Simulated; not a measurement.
# S2Ag, PBE: a self-consistent calculation at fixed positions

Program: an electronic-structure code (development build), plane waves with its own PAW datasets. The cell is a known structure type with other elements put in, at an estimated volume. It was generated, and needn't be a real material.

## Input

Lengths are in Å, energies in eV and positions fractional. Keys for the starting density, mixing and convergence are left out.

```yaml
crystal:
  lattice:
    - [0.0, 3.432911, 0.0]
    - [3.432911, 0.0, 0.0]
    - [1.716456, 1.716456, -6.346667]
  atoms:
    - { symbol: S, position: [0.33, 0.33, 0.34] }
    - { symbol: S, position: [0.67, 0.67, 0.66] }
    - { symbol: Ag, position: [0.0, 0.0, 0.0] }
kpoints:
  mp_grid: { grid: [5, 5, 3], shift: [0.5, 0.5, 0.5] }
magnetization:
  spin_polarized: false
scf:
  occupations: { method: fermi_dirac }
  lower_state_search: "off"
hamiltonian:
  pseudopotentials: { kind: paw }
  xc: pbe
basis:
  ecutwfc: 420
```

## Result

- Free energy: -9391.3490 eV per cell, -3130.4497 eV per atom (its zero depends on the PAW datasets)
- Energy extrapolated to zero smearing: -9391.2918 eV per cell
- Valence electrons: 31
- k-points at the start of the run: 24
- Spin: not polarised

Electrons near each atom are the smooth valence density's integral over a sphere (radii in Å: S 1.32, Ag 1.40). The spheres may overlap, only waves up to 11 Å⁻¹ are summed, and the values aren't ionic charges.

| Atom | Electrons |
|---|---|
| S 1 | 4.77 |
| S 2 | 4.77 |
| Ag 3 | 17.69 |

Long-wave Fourier components of the smooth valence density, as its integral over the cell times exp(-iG·r), in electrons:

| h k l | d, Å | Re | Im |
|---|---|---|---|
| 0 0 1 | 6.347 | 11.8 | 0.00 |
| 0 1 0 | 3.314 | 10.6 | 0.00 |
| 0 1 1 | 3.314 | 10.6 | 0.00 |
| 1 0 0 | 3.314 | 10.6 | 0.00 |
| 1 0 1 | 3.314 | 10.6 | 0.00 |
| 0 0 2 | 3.173 | 10.7 | 0.00 |
| 0 1 2 | 2.666 | 15.4 | 0.00 |
| 0 1 -1 | 2.666 | 15.4 | 0.00 |
| 1 0 2 | 2.666 | 15.4 | 0.00 |
| 1 0 -1 | 2.666 | 15.4 | 0.00 |
| 1 1 1 | 2.427 | 13.7 | 0.00 |
| 1 -1 0 | 2.427 | 13.7 | 0.00 |
| 1 1 0 | 2.267 | 8.51 | 0.00 |
| 1 1 2 | 2.267 | 8.51 | 0.00 |

This state isn't known to be the ground state.
